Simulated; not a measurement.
# Cl10Pa2, a composed functional: a self-consistent calculation at fixed positions

Program: an electronic-structure code (development build), plane waves with its own PAW datasets. The cell is strained, with displaced atoms. It was generated, and needn't be a real material.

## Input

Lengths are in Å, energies in eV and positions fractional. Keys for the starting density, mixing and convergence are left out.

```yaml
crystal:
  lattice:
    - [4.064398, 5.743357, 0.022806]
    - [3.980496, -5.68444, 0.020911]
    - [2.196702, 0.015065, -8.053938]
  atoms:
    - { symbol: Cl, position: [0.287197, 0.716935, 0.749727] }
    - { symbol: Cl, position: [0.718369, 0.290032, 0.246983] }
    - { symbol: Cl, position: [0.386792, 0.256286, 0.662055] }
    - { symbol: Cl, position: [0.744791, 0.613579, 0.838392] }
    - { symbol: Cl, position: [0.618912, 0.747513, 0.338198] }
    - { symbol: Cl, position: [0.254617, 0.37888, 0.15981] }
    - { symbol: Cl, position: [0.125185, 0.867946, 0.438814] }
    - { symbol: Cl, position: [0.135481, 0.879526, 0.057649] }
    - { symbol: Cl, position: [0.881312, 0.137971, 0.568763] }
    - { symbol: Cl, position: [0.860236, 0.128255, 0.934409] }
    - { symbol: Pa, position: [0.063253, 0.92254, 0.754944] }
    - { symbol: Pa, position: [0.922573, 0.069365, 0.252684] }
kpoints:
  mp_grid: { grid: [3, 3, 3], shift: [0.5, 0.0, 0.0] }
magnetization:
  spin_polarized: false
scf:
  occupations: { method: fermi_dirac }
  lower_state_search: "off"
hamiltonian:
  pseudopotentials: { kind: paw }
  xc: { exchange: { rpw86: 0.1, rpbe: 0.9 }, correlation: lyp }
basis:
  ecutwfc: 420
```

## Result

- Free energy: -38189.5121 eV per cell, -3182.4593 eV per atom (its zero depends on the PAW datasets)
- Energy extrapolated to zero smearing: -38189.5121 eV per cell
- Valence electrons: 96
- k-points at the start of the run: 14
- Spin: not polarised

Electrons near each atom are the smooth valence density's integral over a sphere (radii in Å: Cl 1.28, Pa 1.40). The spheres may overlap, only waves up to 11 Å⁻¹ are summed, and the values aren't ionic charges.

| Atom | Electrons |
|---|---|
| Cl 1 | 6.26 |
| Cl 2 | 6.27 |
| Cl 3 | 6.21 |
| Cl 4 | 6.26 |
| Cl 5 | 6.26 |
| Cl 6 | 6.22 |
| Cl 7 | 6.26 |
| Cl 8 | 6.28 |
| Cl 9 | 6.27 |
| Cl 10 | 6.26 |
| Pa 11 | 9.74 |
| Pa 12 | 9.74 |

Long-wave Fourier components of the smooth valence density, as its integral over the cell times exp(-iG·r), in electrons:

| h k l | d, Å | Re | Im |
|---|---|---|---|
| 0 0 1 | 8.066 | 0.44 | 0.66 |
| 1 0 0 | 6.470 | 22.4 | 0.86 |
| 0 1 0 | 6.385 | 22.1 | -0.11 |
| 1 -1 0 | 5.713 | 15.5 | -0.09 |
| 1 0 1 | 5.676 | 13.2 | 0.41 |
| 0 1 1 | 5.619 | -13.4 | -0.15 |
| 1 -1 -1 | 4.663 | -13.1 | -0.27 |
| 1 -1 1 | 4.662 | 12.7 | -0.47 |
| 1 0 -1 | 4.589 | -4.83 | -0.25 |
| 0 1 -1 | 4.558 | 5.03 | -0.09 |
| 0 0 2 | 4.033 | -18.5 | 0.45 |
| 1 1 1 | 3.918 | -0.23 | 0.79 |
| 1 1 0 | 3.886 | 28.7 | 0.22 |
| 1 0 2 | 3.809 | -11.6 | -0.64 |

This state isn't known to be the ground state.
